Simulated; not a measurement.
# Cd3Ta3Sr3, a composed functional: a self-consistent calculation at fixed positions

Program: an electronic-structure code (development build), plane waves with its own PAW datasets. The cell is a known structure type with other elements put in, then strained and with its atoms displaced. It was generated, and needn't be a real material.

## Input

Lengths are in Å, energies in eV and positions fractional. Keys for the starting density, mixing and convergence are left out.

```yaml
crystal:
  lattice:
    - [3.875836, 7.009601, 0.134756]
    - [-4.011594, 7.087981, 0.134011]
    - [0.000394, 0.082086, 4.217673]
  atoms:
    - { symbol: Cd, position: [0.742123, 0.241463, 0.505882] }
    - { symbol: Cd, position: [0.244787, 0.982607, 0.520977] }
    - { symbol: Cd, position: [0.96984, 0.775165, 0.495651] }
    - { symbol: Ta, position: [0.00353, 0.981784, 0.988946] }
    - { symbol: Sr, position: [0.394961, 0.600945, 0.988594] }
    - { symbol: Sr, position: [0.538288, 0.040581, 0.018606] }
    - { symbol: Sr, position: [0.001336, 0.438782, 0.991654] }
    - { symbol: Ta, position: [0.691723, 0.675245, 0.49749] }
    - { symbol: Ta, position: [0.339662, 0.339699, 0.548696] }
kpoints:
  mp_grid: { grid: [3, 3, 4], shift: [0.5, 0.5, 0.0] }
magnetization:
  spin_polarized: false
scf:
  occupations: { method: fermi_dirac }
  lower_state_search: "off"
hamiltonian:
  pseudopotentials: { kind: paw }
  xc: { exchange: rpbe, correlation: pbe }
basis:
  ecutwfc: 420
```

## Result

- Free energy: -65264.9468 eV per cell, -7251.6608 eV per atom (its zero depends on the PAW datasets)
- Energy extrapolated to zero smearing: -65264.7063 eV per cell
- Valence electrons: 129
- k-points at the start of the run: 19
- Spin: not polarised

Electrons near each atom are the smooth valence density's integral over a sphere (radii in Å: Cd 1.40, Ta 1.40, Sr 1.40). The spheres may overlap, only waves up to 11 Å⁻¹ are summed, and the values aren't ionic charges.

| Atom | Electrons |
|---|---|
| Cd 1 | 18.82 |
| Cd 2 | 18.85 |
| Cd 3 | 18.97 |
| Ta 4 | 11.02 |
| Sr 5 | 8.18 |
| Sr 6 | 8.23 |
| Sr 7 | 8.22 |
| Ta 8 | 10.97 |
| Ta 9 | 11.07 |

Long-wave Fourier components of the smooth valence density, as its integral over the cell times exp(-iG·r), in electrons:

| h k l | d, Å | Re | Im |
|---|---|---|---|
| 1 1 0 | 7.044 | 12.3 | 6.10 |
| 0 1 0 | 6.940 | 15.8 | 3.31 |
| 1 0 0 | 6.825 | 12.5 | 0.97 |
| 0 0 1 | 4.215 | -37.4 | 5.50 |
| 1 2 0 | 4.070 | 11.1 | -18.5 |
| 2 1 0 | 4.000 | -2.26 | 14.4 |
| 1 -1 0 | 3.943 | 3.70 | -24.3 |
| 1 1 1 | 3.680 | -4.36 | -0.11 |
| 0 1 1 | 3.632 | -4.45 | -1.33 |
| 1 0 1 | 3.618 | -0.05 | -6.69 |
| 0 1 -1 | 3.574 | -9.50 | -1.41 |
| 1 1 -1 | 3.557 | -5.30 | -2.47 |
| 1 0 -1 | 3.556 | -8.19 | -5.80 |
| 2 2 0 | 3.522 | -0.02 | 0.46 |

This state isn't known to be the ground state.
